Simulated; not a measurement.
# In2Co3S2, a composed functional: a self-consistent calculation at fixed positions

Program: an electronic-structure code (development build), plane waves with its own PAW datasets. The cell is strained, with displaced atoms. It was generated, and needn't be a real material.

## Input

Lengths are in Å, energies in eV and positions fractional. Keys for the starting density, mixing and convergence are left out.

```yaml
crystal:
  lattice:
    - [-0.008913, -3.077108, 4.40214]
    - [2.623145, -1.613181, -4.391772]
    - [2.949163, 1.608616, 4.377374]
  atoms:
    - { symbol: In, position: [0.987512, 0.000251, 0.003822] }
    - { symbol: Co, position: [0.00671, 0.517835, 0.506307] }
    - { symbol: Co, position: [0.505702, 0.998234, 0.49595] }
    - { symbol: Co, position: [0.0086, 0.007565, 0.499412] }
    - { symbol: S, position: [0.720884, 0.264932, 0.833689] }
    - { symbol: S, position: [0.284734, 0.718186, 0.158394] }
    - { symbol: In, position: [0.501733, 0.499027, 0.503287] }
kpoints:
  mp_grid: { grid: [4, 4, 4], shift: [0.0, 0.5, 0.5] }
magnetization:
  spin_polarized: false
scf:
  occupations: { method: fermi_dirac, width: 0.0149 }
  lower_state_search: "off"
hamiltonian:
  pseudopotentials: { kind: paw }
  xc: { exchange: r2scan, correlation: pbe }
basis:
  ecutwfc: 500
```

## Result

- Free energy: -28429.5917 eV per cell, -4061.3702 eV per atom (its zero depends on the PAW datasets)
- Energy extrapolated to zero smearing: -28429.5897 eV per cell
- Valence electrons: 89
- k-points at the start of the run: 32
- Spin: not polarised

Electrons near each atom are the smooth valence density's integral over a sphere (radii in Å: In 1.40, Co 1.39, S 1.32). The spheres may overlap, only waves up to 11 Å⁻¹ are summed, and the values aren't ionic charges.

| Atom | Electrons |
|---|---|
| In 1 | 11.37 |
| Co 2 | 17.03 |
| Co 3 | 17.07 |
| Co 4 | 17.06 |
| S 5 | 5.58 |
| S 6 | 5.57 |
| In 7 | 11.51 |

Long-wave Fourier components of the smooth valence density, as its integral over the cell times exp(-iG·r), in electrons:

| h k l | d, Å | Re | Im |
|---|---|---|---|
| 0 0 1 | 4.596 | -40.1 | 0.23 |
| 0 1 0 | 4.418 | 13.5 | 0.97 |
| 1 0 0 | 4.407 | 13.0 | 0.02 |
| 1 -1 1 | 4.391 | 13.0 | 1.15 |
| 1 -1 0 | 3.872 | -2.69 | 0.63 |
| 1 0 1 | 3.859 | -2.67 | 1.88 |
| 0 1 -1 | 3.833 | -2.59 | 0.17 |
| 0 1 1 | 2.784 | 5.24 | -1.75 |
| 1 0 -1 | 2.768 | 5.09 | 0.62 |
| 1 -1 2 | 2.756 | 5.05 | -0.20 |
| 2 -1 1 | 2.686 | 5.82 | 1.55 |
| 1 1 0 | 2.685 | 5.91 | 1.58 |
| 1 -2 1 | 2.682 | 5.93 | -2.95 |
| 1 -1 -1 | 2.382 | 8.25 | 1.31 |

This state isn't known to be the ground state.
